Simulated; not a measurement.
# Tl2Ca4Cl2O6Co, PBE: a self-consistent calculation at fixed positions

Program: an electronic-structure code (development build), plane waves with its own PAW datasets. The cell is a crystal's, with a point defect. It was generated, and needn't be a real material.

## Input

Lengths are in Å, energies in eV and positions fractional. Keys for the starting density, mixing and convergence are left out.

```yaml
crystal:
  lattice:
    - [4.049453, 0.019662, -0.007521]
    - [-2.007698, 3.496541, -0.01447]
    - [-0.036082, -0.100988, 18.639542]
  atoms:
    - { symbol: Tl, position: [0.702387, 0.280759, 0.752336] }
    - { symbol: Tl, position: [0.262379, 0.600753, 0.255652] }
    - { symbol: Ca, position: [0.334408, 0.672169, 0.595692] }
    - { symbol: Ca, position: [0.639591, 0.349023, 0.106416] }
    - { symbol: Ca, position: [0.36147, 0.646356, 0.886276] }
    - { symbol: Ca, position: [0.746511, 0.351928, 0.406082] }
    - { symbol: Cl, position: [0.98787, 0.953247, 0.505331] }
    - { symbol: Cl, position: [0.085832, 0.045204, 0.99946] }
    - { symbol: O, position: [0.652913, 0.269353, 0.640653] }
    - { symbol: O, position: [0.249552, 0.685763, 0.136468] }
    - { symbol: O, position: [0.724708, 0.350755, 0.870253] }
    - { symbol: O, position: [0.43729, 0.700994, 0.349986] }
    - { symbol: O, position: [0.389432, 0.721736, 0.750087] }
    - { symbol: O, position: [0.697453, 0.274487, 0.257386] }
    - { symbol: Co, position: [0.001751, 0.988556, 0.677505] }
kpoints:
  mp_grid: { grid: [5, 5, 1], shift: [0.5, 0.0, 0.0] }
magnetization:
  spin_polarized: false
scf:
  occupations: { method: fermi_dirac }
  lower_state_search: "off"
hamiltonian:
  pseudopotentials: { kind: paw }
  xc: pbe
basis:
  ecutwfc: 420
```

## Result

- Free energy: -40850.8265 eV per cell, -2723.3884 eV per atom (its zero depends on the PAW datasets)
- Energy extrapolated to zero smearing: -40850.7265 eV per cell
- Valence electrons: 133
- k-points at the start of the run: 13
- Spin: not polarised

Electrons near each atom are the smooth valence density's integral over a sphere (radii in Å: Tl 1.40, Ca 1.40, Cl 1.28, O 0.95, Co 1.39). The spheres may overlap, only waves up to 11 Å⁻¹ are summed, and the values aren't ionic charges.

| Atom | Electrons |
|---|---|
| Tl 1 | 11.69 |
| Tl 2 | 11.74 |
| Ca 3 | 8.60 |
| Ca 4 | 8.46 |
| Ca 5 | 8.48 |
| Ca 6 | 8.37 |
| Cl 7 | 6.28 |
| Cl 8 | 6.24 |
| O 9 | 5.60 |
| O 10 | 5.58 |
| O 11 | 5.61 |
| O 12 | 5.70 |
| O 13 | 5.62 |
| O 14 | 5.61 |
| Co 15 | 16.42 |

Long-wave Fourier components of the smooth valence density, as its integral over the cell times exp(-iG·r), in electrons:

| h k l | d, Å | Re | Im |
|---|---|---|---|
| 0 0 1 | 18.639 | -8.26 | 15.4 |
| 0 0 2 | 9.319 | -26.7 | -11.7 |
| 0 0 3 | 6.213 | 13.8 | -1.62 |
| 0 0 4 | 4.660 | -8.14 | 9.47 |
| 0 0 5 | 3.728 | -15.4 | -8.85 |
| 1 0 0 | 3.521 | -6.47 | 2.14 |
| 0 1 0 | 3.506 | -9.17 | -1.28 |
| 1 -1 0 | 3.492 | -19.5 | 3.48 |
| 1 0 -1 | 3.466 | 0.71 | -11.8 |
| 1 0 1 | 3.455 | -12.6 | 3.40 |
| 0 1 -1 | 3.452 | -11.2 | -20.2 |
| 0 1 1 | 3.439 | -4.55 | 14.1 |
| 1 -1 1 | 3.434 | -1.53 | 7.61 |
| 1 -1 -1 | 3.431 | -6.48 | -14.0 |

This state isn't known to be the ground state.
